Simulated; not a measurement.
# Ca4Sb4Ti4, a composed functional: a self-consistent calculation at fixed positions

Program: an electronic-structure code (development build), plane waves with its own PAW datasets. The cell is a known structure type with other elements put in, then strained and with its atoms displaced. It was generated, and needn't be a real material.

## Input

Lengths are in Å, energies in eV and positions fractional. Keys for the starting density, mixing and convergence are left out.

```yaml
crystal:
  lattice:
    - [7.797755, 0.005824, -0.078499]
    - [0.003468, 4.571839, -0.050545]
    - [-0.085475, -0.092424, 8.255268]
  atoms:
    - { symbol: Ca, position: [0.009267, 0.261533, 0.711361] }
    - { symbol: Ca, position: [0.506975, 0.768286, 0.161236] }
    - { symbol: Ca, position: [0.525302, 0.264244, 0.79177] }
    - { symbol: Ca, position: [0.981449, 0.792138, 0.292673] }
    - { symbol: Sb, position: [0.237093, 0.24084, 0.375778] }
    - { symbol: Sb, position: [0.21779, 0.720771, 0.896053] }
    - { symbol: Sb, position: [0.763511, 0.250956, 0.124013] }
    - { symbol: Sb, position: [0.738522, 0.758436, 0.618082] }
    - { symbol: Ti, position: [0.133557, 0.270187, 0.064037] }
    - { symbol: Ti, position: [0.365438, 0.752815, 0.572785] }
    - { symbol: Ti, position: [0.639216, 0.211315, 0.438166] }
    - { symbol: Ti, position: [0.864323, 0.7422, 0.940249] }
kpoints:
  mp_grid: { grid: [3, 4, 2], shift: [0.5, 0.0, 0.5] }
magnetization:
  spin_polarized: false
scf:
  occupations: { method: fermi_dirac }
  lower_state_search: "off"
hamiltonian:
  pseudopotentials: { kind: paw }
  xc: { exchange: r2scan, correlation: pbesol }
basis:
  ecutwfc: 500
```

## Result

- Free energy: -43370.8656 eV per cell, -3614.2388 eV per atom (its zero depends on the PAW datasets)
- Energy extrapolated to zero smearing: -43370.6497 eV per cell
- Valence electrons: 148
- k-points at the start of the run: 12
- Spin: not polarised

Electrons near each atom are the smooth valence density's integral over a sphere (radii in Å: Ca 1.40, Sb 1.40, Ti 1.40). The spheres may overlap, only waves up to 11 Å⁻¹ are summed, and the values aren't ionic charges.

| Atom | Electrons |
|---|---|
| Ca 1 | 8.51 |
| Ca 2 | 8.47 |
| Ca 3 | 8.50 |
| Ca 4 | 8.54 |
| Sb 5 | 13.30 |
| Sb 6 | 13.39 |
| Sb 7 | 13.38 |
| Sb 8 | 13.35 |
| Ti 9 | 10.87 |
| Ti 10 | 10.63 |
| Ti 11 | 10.73 |
| Ti 12 | 10.81 |

Long-wave Fourier components of the smooth valence density, as its integral over the cell times exp(-iG·r), in electrons:

| h k l | d, Å | Re | Im |
|---|---|---|---|
| 0 0 1 | 8.252 | 3.68 | -0.18 |
| 1 0 0 | 7.796 | 4.36 | 2.89 |
| 1 0 -1 | 5.726 | 17.2 | 1.01 |
| 1 0 1 | 5.611 | 17.0 | -3.09 |
| 0 1 0 | 4.571 | 1.48 | -0.12 |
| 0 0 2 | 4.126 | 7.56 | -3.96 |
| 0 1 -1 | 4.037 | 11.5 | 7.64 |
| 0 1 1 | 3.961 | -23.7 | -2.82 |
| 1 1 0 | 3.945 | -2.55 | 2.89 |
| 1 -1 0 | 3.941 | -1.06 | 5.21 |
| 2 0 0 | 3.898 | -19.7 | -7.69 |
| 1 0 -2 | 3.678 | -23.6 | -8.04 |
| 1 0 2 | 3.617 | 20.0 | 3.95 |
| 1 1 -1 | 3.601 | 8.86 | 0.33 |

This state isn't known to be the ground state.
